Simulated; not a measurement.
# DyPd3B, PBE: a self-consistent calculation at fixed positions

Program: an electronic-structure code (development build), plane waves with its own PAW datasets. The cell is a known structure type with other elements put in, then strained and with its atoms displaced. It was generated, and needn't be a real material.

## Input

Lengths are in Å, energies in eV and positions fractional. Keys for the starting density, mixing and convergence are left out.

```yaml
crystal:
  lattice:
    - [4.111675, -0.033964, 0.011789]
    - [-0.033964, 4.177449, -0.017971]
    - [0.011789, -0.017971, 4.127546]
  atoms:
    - { symbol: Dy, position: [0.015809, 0.98947, 0.00716] }
    - { symbol: Pd, position: [0.007816, 0.514857, 0.492583] }
    - { symbol: Pd, position: [0.4839, 0.966905, 0.512327] }
    - { symbol: Pd, position: [0.507003, 0.511988, 0.028164] }
    - { symbol: B, position: [0.504703, 0.470953, 0.501711] }
kpoints:
  mp_grid: { grid: [5, 4, 4], shift: [0.5, 0.0, 0.0] }
magnetization:
  spin_polarized: false
scf:
  occupations: { method: fermi_dirac }
  lower_state_search: "off"
hamiltonian:
  pseudopotentials: { kind: paw }
  xc: pbe
basis:
  ecutwfc: 420
```

## Result

- Free energy: -31678.2628 eV per cell, -6335.6526 eV per atom (its zero depends on the PAW datasets)
- Energy extrapolated to zero smearing: -31677.8316 eV per cell
- Valence electrons: 77
- k-points at the start of the run: 42
- Spin: not polarised

Electrons near each atom are the smooth valence density's integral over a sphere (radii in Å: Dy 1.40, Pd 1.40, B 1.15). The spheres may overlap, only waves up to 11 Å⁻¹ are summed, and the values aren't ionic charges.

| Atom | Electrons |
|---|---|
| Dy 1 | 18.08 |
| Pd 2 | 17.71 |
| Pd 3 | 17.69 |
| Pd 4 | 17.71 |
| B 5 | 3.48 |

Long-wave Fourier components of the smooth valence density, as its integral over the cell times exp(-iG·r), in electrons:

| h k l | d, Å | Re | Im |
|---|---|---|---|
| 0 1 0 | 4.177 | -1.05 | 6.00 |
| 0 0 1 | 4.127 | -1.02 | -2.74 |
| 1 0 0 | 4.111 | -0.84 | -2.96 |
| 1 -1 0 | 2.954 | 2.22 | -1.29 |
| 0 1 -1 | 2.949 | 2.66 | -4.36 |
| 0 1 1 | 2.923 | 2.76 | 1.35 |
| 1 0 1 | 2.921 | 2.49 | 0.97 |
| 1 1 0 | 2.906 | 2.88 | -3.40 |
| 1 0 -1 | 2.905 | 2.28 | 0.88 |
| 1 -1 1 | 2.414 | 37.5 | -4.29 |
| 1 -1 -1 | 2.391 | 37.4 | 0.57 |
| 1 1 -1 | 2.379 | 36.6 | 2.30 |
| 1 1 1 | 2.374 | 36.6 | -2.42 |
| 0 2 0 | 2.088 | 32.3 | 1.97 |

This state isn't known to be the ground state.
